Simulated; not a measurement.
# Ta2Br8, BLYP: a self-consistent calculation at fixed positions

Program: an electronic-structure code (development build), plane waves with its own PAW datasets. The system is an isolated atom, molecule or cluster in a periodic box.

## Input

Lengths are in Å, energies in eV and positions fractional. Keys for the starting density, mixing and convergence are left out.

```yaml
crystal:
  lattice:
    - [14.81244, 0.0, 0.0]
    - [0.0, 14.81244, 0.0]
    - [0.0, 0.0, 14.81244]
  atoms:
    - { symbol: Ta, position: [0.5, 0.5, 0.5] }
    - { symbol: Br, position: [0.405612468, 0.488894824, 0.628088379] }
    - { symbol: Br, position: [0.594387532, 0.488894824, 0.371911621] }
    - { symbol: Br, position: [0.60663393, 0.603909346, 0.578755036] }
    - { symbol: Ta, position: [0.5, 0.707818692, 0.5] }
    - { symbol: Br, position: [0.39336607, 0.603909346, 0.421244964] }
    - { symbol: Br, position: [0.594387532, 0.718923867, 0.371911621] }
    - { symbol: Br, position: [0.405612468, 0.718923867, 0.628088379] }
    - { symbol: Br, position: [0.406543884, 0.368030508, 0.430500273] }
    - { symbol: Br, position: [0.593456116, 0.368030508, 0.569499727] }
kpoints:
  mp_grid: { grid: [1, 1, 1], shift: [0.0, 0.0, 0.0] }
magnetization:
  spin_polarized: false
scf:
  occupations: { method: gaussian, width: 0.0298 }
  lower_state_search: "off"
hamiltonian:
  pseudopotentials: { kind: paw }
  xc: blyp
basis:
  ecutwfc: 420
```

## Result

- Free energy: -42277.4160 eV per cell, -4227.7416 eV per atom (its zero depends on the PAW datasets)
- Energy extrapolated to zero smearing: -42277.4160 eV per cell
- Valence electrons: 82
- k-points at the start of the run: 1
- Spin: not polarised

Electrons near each atom are the smooth valence density's integral over a sphere (radii in Å: Ta 1.40, Br 1.40). The spheres may overlap, only waves up to 11 Å⁻¹ are summed, and the values aren't ionic charges.

| Atom | Electrons |
|---|---|
| Ta 1 | 11.35 |
| Br 2 | 6.19 |
| Br 3 | 6.19 |
| Br 4 | 6.22 |
| Ta 5 | 11.30 |
| Br 6 | 6.22 |
| Br 7 | 6.14 |
| Br 8 | 6.14 |
| Br 9 | 6.07 |
| Br 10 | 6.07 |

Long-wave Fourier components of the smooth valence density, as its integral over the cell times exp(-iG·r), in electrons:

| h k l | d, Å | Re | Im |
|---|---|---|---|
| 0 0 1 | 14.812 | -67.9 | 0.00 |
| 0 1 0 | 14.812 | -51.9 | 22.0 |
| 1 0 0 | 14.812 | -69.2 | 0.00 |
| 0 1 1 | 10.474 | 43.2 | -17.7 |
| 0 1 -1 | 10.474 | 43.2 | -17.7 |
| 1 0 1 | 10.474 | 61.4 | 0.00 |
| 1 0 -1 | 10.474 | 54.2 | 0.00 |
| 1 1 0 | 10.474 | 43.6 | -19.3 |
| 1 -1 0 | 10.474 | 43.6 | 19.3 |
| 1 1 1 | 8.552 | -37.7 | 20.4 |
| 1 1 -1 | 8.552 | -35.6 | 11.2 |
| 1 -1 1 | 8.552 | -37.7 | -20.4 |
| 1 -1 -1 | 8.552 | -35.6 | -11.2 |
| 0 0 2 | 7.406 | 36.0 | 0.00 |

This state isn't known to be the ground state.
